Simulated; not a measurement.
# PbO6H6, r2SCAN: a self-consistent calculation at fixed positions

Program: an electronic-structure code (development build), plane waves with its own PAW datasets. The system is an isolated atom, molecule or cluster in a periodic box.

## Input

Lengths are in Å, energies in eV and positions fractional. Keys for the starting density, mixing and convergence are left out.

```yaml
crystal:
  lattice:
    - [15.666611, 0.0, 0.0]
    - [0.0, 16.112883, 0.0]
    - [0.0, 0.0, 16.412556]
  atoms:
    - { symbol: Pb, position: [0.478666918, 0.527545176, 0.516431785] }
    - { symbol: O, position: [0.55074975, 0.637907118, 0.487776753] }
    - { symbol: H, position: [0.605931112, 0.628953975, 0.463908339] }
    - { symbol: O, position: [0.531119702, 0.527650239, 0.638843539] }
    - { symbol: H, position: [0.585577032, 0.497145107, 0.64451847] }
    - { symbol: O, position: [0.406754661, 0.414386367, 0.545269379] }
    - { symbol: H, position: [0.43825121, 0.362092882, 0.534812729] }
    - { symbol: O, position: [0.42499993, 0.523739824, 0.393808211] }
    - { symbol: H, position: [0.457785482, 0.492900168, 0.35548153] }
    - { symbol: O, position: [0.583430306, 0.451507871, 0.475146289] }
    - { symbol: H, position: [0.627592689, 0.437014449, 0.516518464] }
    - { symbol: O, position: [0.372970918, 0.601651986, 0.558357464] }
    - { symbol: H, position: [0.372407311, 0.617504921, 0.613551594] }
kpoints:
  mp_grid: { grid: [1, 1, 1], shift: [0.0, 0.0, 0.0] }
magnetization:
  spin_polarized: false
scf:
  occupations: { method: fermi_dirac, width: 0.0411 }
  lower_state_search: "off"
hamiltonian:
  pseudopotentials: { kind: paw }
  xc: r2scan
basis:
  ecutwfc: 500
```

## Result

- Free energy: -15417.5984 eV per cell, -1185.9691 eV per atom (its zero depends on the PAW datasets)
- Energy extrapolated to zero smearing: -15417.5228 eV per cell
- Valence electrons: 56
- k-points at the start of the run: 1
- Spin: not polarised

Electrons near each atom are the smooth valence density's integral over a sphere (radii in Å: Pb 1.40, O 0.95, H 0.66). The spheres may overlap, only waves up to 11 Å⁻¹ are summed, and the values aren't ionic charges.

| Atom | Electrons |
|---|---|
| Pb 1 | 12.08 |
| O 2 | 5.72 |
| H 3 | 1.07 |
| O 4 | 5.70 |
| H 5 | 1.00 |
| O 6 | 5.67 |
| H 7 | 0.99 |
| O 8 | 5.72 |
| H 9 | 1.09 |
| O 10 | 5.73 |
| H 11 | 0.98 |
| O 12 | 5.75 |
| H 13 | 1.12 |

Long-wave Fourier components of the smooth valence density, as its integral over the cell times exp(-iG·r), in electrons:

| h k l | d, Å | Re | Im |
|---|---|---|---|
| 0 0 1 | 16.413 | -49.9 | 5.37 |
| 0 1 0 | 16.113 | -49.4 | 7.81 |
| 1 0 0 | 15.667 | -49.2 | -5.84 |
| 0 1 1 | 11.498 | 42.8 | -11.5 |
| 0 1 -1 | 11.498 | 44.6 | -2.25 |
| 1 0 1 | 11.332 | 44.5 | 0.52 |
| 1 0 -1 | 11.332 | 43.1 | 9.73 |
| 1 1 0 | 11.232 | 44.5 | -1.72 |
| 1 -1 0 | 11.232 | 42.8 | 12.0 |
| 1 1 1 | 9.270 | -38.6 | 5.88 |
| 1 1 -1 | 9.270 | -39.7 | -2.82 |
| 1 -1 1 | 9.270 | -38.5 | -6.77 |
| 1 -1 -1 | 9.270 | -37.2 | -14.4 |
| 0 0 2 | 8.206 | 35.3 | -7.88 |

This state isn't known to be the ground state.
